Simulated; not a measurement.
# Rh, PBE: a self-consistent calculation at fixed positions

Program: an electronic-structure code (development build), plane waves with its own PAW datasets. The system is an isolated atom, molecule or cluster in a periodic box.

## Input

Lengths are in Å, energies in eV and positions fractional. Keys for the starting density, mixing and convergence are left out.

```yaml
crystal:
  lattice:
    - [8.28079, 0.0, 0.0]
    - [0.0, 11.539876, 0.0]
    - [0.0, 0.0, 8.795792]
  atoms:
    - { symbol: Rh, position: [0.954521, 0.48401, 0.240557] }
kpoints:
  mp_grid: { grid: [1, 1, 1], shift: [0.0, 0.0, 0.0] }
magnetization:
  spin_polarized: false
scf:
  occupations: { method: gaussian, width: 0.0265 }
  lower_state_search: "off"
hamiltonian:
  pseudopotentials: { kind: paw }
  xc: pbe
basis:
  ecutwfc: 420
```

## Result

- Free energy: -6396.5657 eV per cell, -6396.5657 eV per atom (its zero depends on the PAW datasets)
- Energy extrapolated to zero smearing: -6396.5493 eV per cell
- Valence electrons: 17
- k-points at the start of the run: 1
- Spin: not polarised

Electrons near each atom are the smooth valence density's integral over a sphere (radii in Å: Rh 1.40). The spheres may overlap, only waves up to 11 Å⁻¹ are summed, and the values aren't ionic charges.

| Atom | Electrons |
|---|---|
| Rh 1 | 15.82 |

Long-wave Fourier components of the smooth valence density, as its integral over the cell times exp(-iG·r), in electrons:

| h k l | d, Å | Re | Im |
|---|---|---|---|
| 0 1 0 | 11.540 | -16.3 | -1.65 |
| 0 0 1 | 8.796 | 0.95 | -16.0 |
| 1 0 0 | 8.281 | 15.3 | 4.48 |
| 0 1 1 | 6.995 | -2.47 | 15.3 |
| 0 1 -1 | 6.995 | 0.64 | -15.5 |
| 1 1 0 | 6.728 | -14.2 | -5.79 |
| 1 -1 0 | 6.728 | -15.1 | -2.83 |
| 1 0 1 | 6.029 | 5.08 | -14.1 |
| 1 0 -1 | 6.029 | -3.37 | 14.6 |
| 0 2 0 | 5.770 | 14.6 | 2.97 |
| 1 1 1 | 5.344 | -6.28 | 13.1 |
| 1 1 -1 | 5.344 | 4.67 | -13.8 |
| 1 -1 1 | 5.344 | -3.53 | 14.1 |
| 1 -1 -1 | 5.344 | 1.83 | -14.4 |

This state isn't known to be the ground state.
